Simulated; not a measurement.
# SeCs2Cl6, a composed functional: a self-consistent calculation at fixed positions

Program: an electronic-structure code (development build), plane waves with its own PAW datasets. The cell is strained, with displaced atoms. It was generated, and needn't be a real material.

## Input

Lengths are in Å, energies in eV and positions fractional. Keys for the starting density, mixing and convergence are left out.

```yaml
crystal:
  lattice:
    - [-0.005048, 5.098513, 5.111982]
    - [5.236678, -0.066343, 5.173277]
    - [5.22334, 5.146469, -0.053005]
  atoms:
    - { symbol: Se, position: [0.0035, 0.016163, 0.979585] }
    - { symbol: Cs, position: [0.253892, 0.247191, 0.24183] }
    - { symbol: Cs, position: [0.757759, 0.737448, 0.76843] }
    - { symbol: Cl, position: [0.773279, 0.234054, 0.231284] }
    - { symbol: Cl, position: [0.241515, 0.749678, 0.237948] }
    - { symbol: Cl, position: [0.254352, 0.769312, 0.770409] }
    - { symbol: Cl, position: [0.769511, 0.239401, 0.754859] }
    - { symbol: Cl, position: [0.245284, 0.230078, 0.768738] }
    - { symbol: Cl, position: [0.758125, 0.752183, 0.245428] }
kpoints:
  mp_grid: { grid: [3, 3, 3], shift: [0.0, 0.0, 0.5] }
magnetization:
  spin_polarized: false
scf:
  occupations: { method: fermi_dirac }
  lower_state_search: "off"
hamiltonian:
  pseudopotentials: { kind: paw }
  xc:
    exchange: { pbe: { weight: 1.0, kappa: 0.768, mu: 0.1739 } }
    correlation: lyp
basis:
  ecutwfc: 420
```

## Result

- Free energy: -23121.1775 eV per cell, -2569.0197 eV per atom (its zero depends on the PAW datasets)
- Energy extrapolated to zero smearing: -23121.1775 eV per cell
- Valence electrons: 76
- k-points at the start of the run: 14
- Spin: not polarised

Electrons near each atom are the smooth valence density's integral over a sphere (radii in Å: Se 1.40, Cs 1.40, Cl 1.28). The spheres may overlap, only waves up to 11 Å⁻¹ are summed, and the values aren't ionic charges.

| Atom | Electrons |
|---|---|
| Se 1 | 14.73 |
| Cs 2 | 6.67 |
| Cs 3 | 6.68 |
| Cl 4 | 6.15 |
| Cl 5 | 6.13 |
| Cl 6 | 6.17 |
| Cl 7 | 6.16 |
| Cl 8 | 6.16 |
| Cl 9 | 6.12 |

Long-wave Fourier components of the smooth valence density, as the integral over the cell of the density times exp(-iG·r), in electrons:

| h k l | d, Å | Re | Im |
|---|---|---|---|
| 0 1 0 | 6.042 | 16.1 | -1.23 |
| 0 0 1 | 6.022 | 18.0 | 1.52 |
| 1 0 0 | 5.947 | 16.4 | -0.39 |
| 1 1 1 | 5.939 | 16.9 | -0.11 |
| 0 1 1 | 5.232 | 13.0 | 1.10 |
| 1 1 0 | 5.168 | 12.6 | -3.39 |
| 1 0 1 | 5.155 | 12.7 | 0.75 |
| 0 1 -1 | 3.691 | 11.1 | -3.08 |
| 1 2 1 | 3.680 | 11.7 | 0.05 |
| 1 -1 0 | 3.679 | 11.4 | 0.93 |
| 1 0 -1 | 3.674 | 11.3 | -1.90 |
| 1 1 2 | 3.666 | 11.6 | 1.27 |
| 2 1 1 | 3.610 | 11.1 | -2.09 |
| 0 2 1 | 3.158 | 8.78 | -0.67 |

This state isn't known to be the ground state.
